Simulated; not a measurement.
# Ce12Ru4, r2SCAN: a self-consistent calculation at fixed positions

Program: an electronic-structure code (development build), plane waves with its own PAW datasets. The cell is strained, with displaced atoms. It was generated, and needn't be a real material.

## Input

Lengths are in Å, energies in eV and positions fractional. Keys for the starting density, mixing and convergence are left out.

```yaml
crystal:
  lattice:
    - [7.4941026, -0.05750975, 0.05214637]
    - [-0.07832348, 10.13770473, 0.06972969]
    - [0.04622032, 0.04538121, 6.63180774]
  atoms:
    - { symbol: Ce, position: [0.16962457, 0.0630487, 0.67051944] }
    - { symbol: Ce, position: [0.32417277, 0.93820123, 0.15865064] }
    - { symbol: Ce, position: [0.65930067, 0.43452447, 0.8351] }
    - { symbol: Ce, position: [0.83404399, 0.56339781, 0.33968502] }
    - { symbol: Ce, position: [0.84195178, 0.93937082, 0.33228429] }
    - { symbol: Ce, position: [0.66797952, 0.06866088, 0.83035134] }
    - { symbol: Ce, position: [0.31756657, 0.56170906, 0.16822967] }
    - { symbol: Ce, position: [0.1649821, 0.43329583, 0.65741541] }
    - { symbol: Ce, position: [0.04772821, 0.25090741, 0.14205271] }
    - { symbol: Ce, position: [0.44721389, 0.74808458, 0.6492502] }
    - { symbol: Ce, position: [0.54739352, 0.25185492, 0.34383287] }
    - { symbol: Ce, position: [0.95090926, 0.7428937, 0.83779029] }
    - { symbol: Ru, position: [0.36138527, 0.24477996, 0.96605418] }
    - { symbol: Ru, position: [0.13018496, 0.74725924, 0.46112403] }
    - { symbol: Ru, position: [0.87782873, 0.24322762, 0.52502545] }
    - { symbol: Ru, position: [0.63406642, 0.74981879, 0.03676962] }
kpoints:
  mp_grid: { grid: [3, 2, 3], shift: [0.0, 0.5, 0.0] }
magnetization:
  spin_polarized: false
scf:
  occupations: { method: fermi_dirac, width: 0.0114 }
  lower_state_search: standard
hamiltonian:
  pseudopotentials: { kind: paw }
  xc: r2scan
basis:
  ecutwfc: 500
```

## Result

- Free energy: -102638.6579 eV per cell, -6414.9161 eV per atom (its zero depends on the PAW datasets)
- Energy extrapolated to zero smearing: -102638.6439 eV per cell
- Valence electrons: 208
- k-points at the start of the run: 9
- Spin: not polarised

Electrons near each atom are the smooth valence density's integral over a sphere (radii in Å: Ce 1.40, Ru 1.40). The spheres may overlap, only waves up to 11 Å⁻¹ are summed, and the values aren't ionic charges.

| Atom | Electrons |
|---|---|
| Ce 1 | 9.28 |
| Ce 2 | 9.27 |
| Ce 3 | 9.26 |
| Ce 4 | 9.28 |
| Ce 5 | 9.26 |
| Ce 6 | 9.27 |
| Ce 7 | 9.27 |
| Ce 8 | 9.28 |
| Ce 9 | 9.42 |
| Ce 10 | 9.34 |
| Ce 11 | 9.34 |
| Ce 12 | 9.38 |
| Ru 13 | 15.19 |
| Ru 14 | 15.18 |
| Ru 15 | 15.14 |
| Ru 16 | 15.08 |

Long-wave Fourier components of the smooth valence density, as its integral over the cell times exp(-iG·r), in electrons:

| h k l | d, Å | Re | Im |
|---|---|---|---|
| 0 1 0 | 10.136 | 0.14 | -1.02 |
| 1 0 0 | 7.493 | 2.98 | -2.33 |
| 0 0 1 | 6.631 | -0.33 | -0.79 |
| 1 -1 0 | 6.071 | 0.68 | -0.10 |
| 1 1 0 | 5.981 | -0.53 | 0.26 |
| 0 1 1 | 5.585 | 7.32 | -0.59 |
| 0 1 -1 | 5.514 | -5.37 | -1.45 |
| 0 2 0 | 5.068 | -40.5 | -3.34 |
| 1 0 1 | 5.001 | -33.8 | -1.90 |
| 1 0 -1 | 4.931 | -33.9 | 0.89 |
| 1 1 1 | 4.485 | -31.2 | -2.24 |
| 1 -1 1 | 4.484 | 31.4 | -0.65 |
| 1 -1 -1 | 4.471 | 30.4 | -2.12 |
| 1 1 -1 | 4.399 | -32.4 | -0.11 |

This state isn't known to be the ground state.
